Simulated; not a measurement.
# Cu4Sc4O8, PBEsol: a self-consistent calculation at fixed positions

Program: an electronic-structure code (development build), plane waves with its own PAW datasets. The cell is a slab in vacuum. It was generated, and needn't be a real material.

## Input

Lengths are in Å, energies in eV and positions fractional. Keys for the starting density, mixing and convergence are left out.

```yaml
crystal:
  lattice:
    - [11.413648, 0.0, 0.0]
    - [-0.116972, 3.167944, 0.0]
    - [0.0, 0.0, 16.730254]
  atoms:
    - { symbol: Cu, position: [0.26154, 0.410634, 0.086238] }
    - { symbol: Cu, position: [0.273339, 0.910112, 0.25706] }
    - { symbol: Cu, position: [0.763298, 0.922795, 0.140508] }
    - { symbol: Cu, position: [0.780678, 0.379863, 0.308358] }
    - { symbol: Sc, position: [0.503767, 0.91238, 0.02904] }
    - { symbol: Sc, position: [0.522851, 0.417857, 0.19705] }
    - { symbol: Sc, position: [0.000189, 0.923397, 0.030036] }
    - { symbol: Sc, position: [0.015981, 0.397721, 0.19657] }
    - { symbol: O, position: [0.097849, 0.409186, 0.082077] }
    - { symbol: O, position: [0.109358, 0.891783, 0.250583] }
    - { symbol: O, position: [0.603975, 0.903057, 0.139071] }
    - { symbol: O, position: [0.616712, 0.382321, 0.308921] }
    - { symbol: O, position: [0.418882, 0.389891, 0.083881] }
    - { symbol: O, position: [0.438635, 0.869535, 0.24832] }
    - { symbol: O, position: [0.924946, 0.918189, 0.139056] }
    - { symbol: O, position: [0.940637, 0.3771, 0.309417] }
kpoints:
  mp_grid: { grid: [2, 6, 1], shift: [0.0, 0.0, 0.0] }
magnetization:
  spin_polarized: false
scf:
  occupations: { method: gaussian, width: 0.0185 }
  lower_state_search: "off"
hamiltonian:
  pseudopotentials: { kind: paw }
  xc: pbesol
basis:
  ecutwfc: 420
```

## Result

- Free energy: -39290.1517 eV per cell, -2455.6345 eV per atom (its zero depends on the PAW datasets)
- Energy extrapolated to zero smearing: -39290.1497 eV per cell
- Valence electrons: 168
- k-points at the start of the run: 8
- Spin: not polarised

Electrons near each atom are the smooth valence density's integral over a sphere (radii in Å: Cu 1.40, Sc 1.40, O 0.95). The spheres may overlap, only waves up to 11 Å⁻¹ are summed, and the values aren't ionic charges.

| Atom | Electrons |
|---|---|
| Cu 1 | 18.95 |
| Cu 2 | 18.67 |
| Cu 3 | 18.97 |
| Cu 4 | 18.81 |
| Sc 5 | 9.67 |
| Sc 6 | 10.19 |
| Sc 7 | 9.74 |
| Sc 8 | 10.08 |
| O 9 | 5.70 |
| O 10 | 5.60 |
| O 11 | 5.75 |
| O 12 | 5.43 |
| O 13 | 5.73 |
| O 14 | 5.64 |
| O 15 | 5.75 |
| O 16 | 5.48 |

Long-wave Fourier components of the smooth valence density, as its integral over the cell times exp(-iG·r), in electrons:

| h k l | d, Å | Re | Im |
|---|---|---|---|
| 0 0 1 | 16.730 | 61.9 | -123 |
| 1 0 0 | 11.406 | 1.54 | 0.68 |
| 1 0 1 | 9.424 | 3.51 | -14.5 |
| 1 0 -1 | 9.424 | -6.82 | -11.4 |
| 0 0 2 | 8.365 | -40.4 | -53.3 |
| 1 0 2 | 6.745 | -12.4 | -7.76 |
| 1 0 -2 | 6.745 | 10.5 | -12.2 |
| 2 0 0 | 5.703 | -12.2 | 7.33 |
| 0 0 3 | 5.577 | 1.71 | -1.04 |
| 2 0 1 | 5.398 | 15.4 | 17.5 |
| 2 0 -1 | 5.398 | 2.93 | -18.9 |
| 1 0 3 | 5.010 | 2.28 | -2.52 |
| 1 0 -3 | 5.010 | 1.93 | -0.47 |
| 2 0 2 | 4.712 | 16.5 | -5.83 |

This state isn't known to be the ground state.
